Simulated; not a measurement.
# Cu8Co8Si8, PBE +U: a self-consistent calculation at fixed positions

Program: an electronic-structure code (development build), plane waves with its own PAW datasets. The cell is disordered. It was generated, and needn't be a real material.

## Input

Lengths are in Å, energies in eV and positions fractional. Keys for the starting density, mixing and convergence are left out.

```yaml
crystal:
  lattice:
    - [8.062431, -0.652306, 0.700433]
    - [1.386242, 7.57122, -0.057497]
    - [0.189489, -0.498781, 5.438406]
  atoms:
    - { symbol: Cu, position: [0.394493, 0.852915, 0.662718] }
    - { symbol: Cu, position: [0.876703, 0.793423, 0.11103] }
    - { symbol: Cu, position: [0.080522, 0.955198, 0.845952] }
    - { symbol: Cu, position: [0.466063, 0.374682, 0.080488] }
    - { symbol: Cu, position: [0.295633, 0.1159, 0.050086] }
    - { symbol: Cu, position: [0.707656, 0.135479, 0.402695] }
    - { symbol: Cu, position: [0.708725, 0.610674, 0.395853] }
    - { symbol: Cu, position: [0.916835, 0.587232, 0.712525] }
    - { symbol: Co, position: [0.701687, 0.378802, 0.740104] }
    - { symbol: Co, position: [0.237151, 0.110322, 0.511551] }
    - { symbol: Co, position: [0.182991, 0.654436, 0.947471] }
    - { symbol: Co, position: [0.569291, 0.888331, 0.232792] }
    - { symbol: Co, position: [0.0067, 0.127956, 0.264279] }
    - { symbol: Co, position: [0.869897, 0.884559, 0.5643] }
    - { symbol: Co, position: [0.103535, 0.350091, 0.863047] }
    - { symbol: Co, position: [0.743198, 0.094599, 0.923423] }
    - { symbol: Si, position: [0.477826, 0.448313, 0.513937] }
    - { symbol: Si, position: [0.568059, 0.662118, 0.907482] }
    - { symbol: Si, position: [0.00954, 0.534877, 0.259053] }
    - { symbol: Si, position: [0.830867, 0.351253, 0.119051] }
    - { symbol: Si, position: [0.202831, 0.537632, 0.525592] }
    - { symbol: Si, position: [0.142152, 0.836124, 0.332116] }
    - { symbol: Si, position: [0.392926, 0.666304, 0.281955] }
    - { symbol: Si, position: [0.465141, 0.196331, 0.69897] }
kpoints:
  mp_grid: { grid: [3, 3, 4], shift: [0.0, 0.0, 0.5] }
magnetization:
  spin_polarized: false
scf:
  occupations: { method: fermi_dirac }
  lower_state_search: "off"
hamiltonian:
  pseudopotentials: { kind: paw }
  xc: pbe
  hubbard:
    projectors: all-electron-ortho-atomic
    sites:
      - { species: Co, l: d, u_eff: 5.09 }
      - { species: Cu, l: d, u_eff: 3.37 }
basis:
  ecutwfc: 420
```

## Result

- Free energy: -99055.0822 eV per cell, -4127.2951 eV per atom (its zero depends on the PAW datasets)
- Energy extrapolated to zero smearing: -99054.8809 eV per cell
- Valence electrons: 320
- k-points at the start of the run: 18
- Spin: not polarised

Electrons near each atom are the smooth valence density's integral over a sphere (radii in Å: Cu 1.40, Co 1.39, Si 1.40). The spheres may overlap, only waves up to 11 Å⁻¹ are summed, and the values aren't ionic charges.

| Atom | Electrons |
|---|---|
| Cu 1 | 18.61 |
| Cu 2 | 18.76 |
| Cu 3 | 18.63 |
| Cu 4 | 18.75 |
| Cu 5 | 18.63 |
| Cu 6 | 18.77 |
| Cu 7 | 18.81 |
| Cu 8 | 18.78 |
| Co 9 | 17.02 |
| Co 10 | 16.72 |
| Co 11 | 16.92 |
| Co 12 | 16.67 |
| Co 13 | 16.67 |
| Co 14 | 16.57 |
| Co 15 | 16.60 |
| Co 16 | 16.46 |
| Si 17 | 3.83 |
| Si 18 | 3.37 |
| Si 19 | 3.79 |
| Si 20 | 3.59 |
| Si 21 | 3.85 |
| Si 22 | 3.59 |
| Si 23 | 4.07 |
| Si 24 | 3.56 |

Eigenvalues of the Hubbard occupation matrices (for one spin):

- Cu 1 3d: 0.96 0.98 0.98 0.99 0.99
- Cu 2 3d: 0.97 0.98 0.98 0.99 0.99
- Cu 3 3d: 0.97 0.98 0.98 0.99 0.99
- Cu 4 3d: 0.96 0.97 0.98 0.99 0.99
- Cu 5 3d: 0.97 0.98 0.98 0.99 0.99
- Cu 6 3d: 0.96 0.98 0.98 0.98 0.99
- Cu 7 3d: 0.96 0.97 0.98 0.98 0.99
- Cu 8 3d: 0.97 0.97 0.98 0.99 0.99
- Co 9 3d: 0.67 0.78 0.86 0.88 0.92
- Co 10 3d: 0.41 0.86 0.88 0.93 0.95
- Co 11 3d: 0.64 0.78 0.85 0.90 0.93
- Co 12 3d: 0.50 0.83 0.89 0.92 0.95
- Co 13 3d: 0.44 0.84 0.90 0.92 0.94
- Co 14 3d: 0.25 0.89 0.92 0.96 0.96
- Co 15 3d: 0.35 0.88 0.88 0.93 0.97
- Co 16 3d: 0.27 0.89 0.92 0.95 0.95

Long-wave Fourier components of the smooth valence density, as its integral over the cell times exp(-iG·r), in electrons:

| h k l | d, Å | Re | Im |
|---|---|---|---|
| 1 0 0 | 8.002 | 21.7 | 19.5 |
| 0 1 0 | 7.617 | 35.6 | 1.88 |
| 1 1 0 | 5.855 | -4.80 | 1.44 |
| 0 0 1 | 5.390 | 17.9 | 11.4 |
| 1 -1 0 | 5.232 | 19.1 | -27.4 |
| 1 0 1 | 4.787 | 28.8 | -6.81 |
| 0 1 -1 | 4.635 | -3.58 | 5.58 |
| 1 0 -1 | 4.210 | -8.60 | -56.0 |
| 0 1 1 | 4.197 | -12.7 | -32.9 |
| 1 -1 1 | 4.101 | 26.0 | -35.8 |
| 1 1 1 | 4.006 | 14.6 | 45.1 |
| 2 0 0 | 4.001 | -24.8 | -2.27 |
| 1 1 -1 | 3.926 | -0.61 | 23.8 |
| 0 2 0 | 3.808 | 8.03 | -13.7 |

This state isn't known to be the ground state.
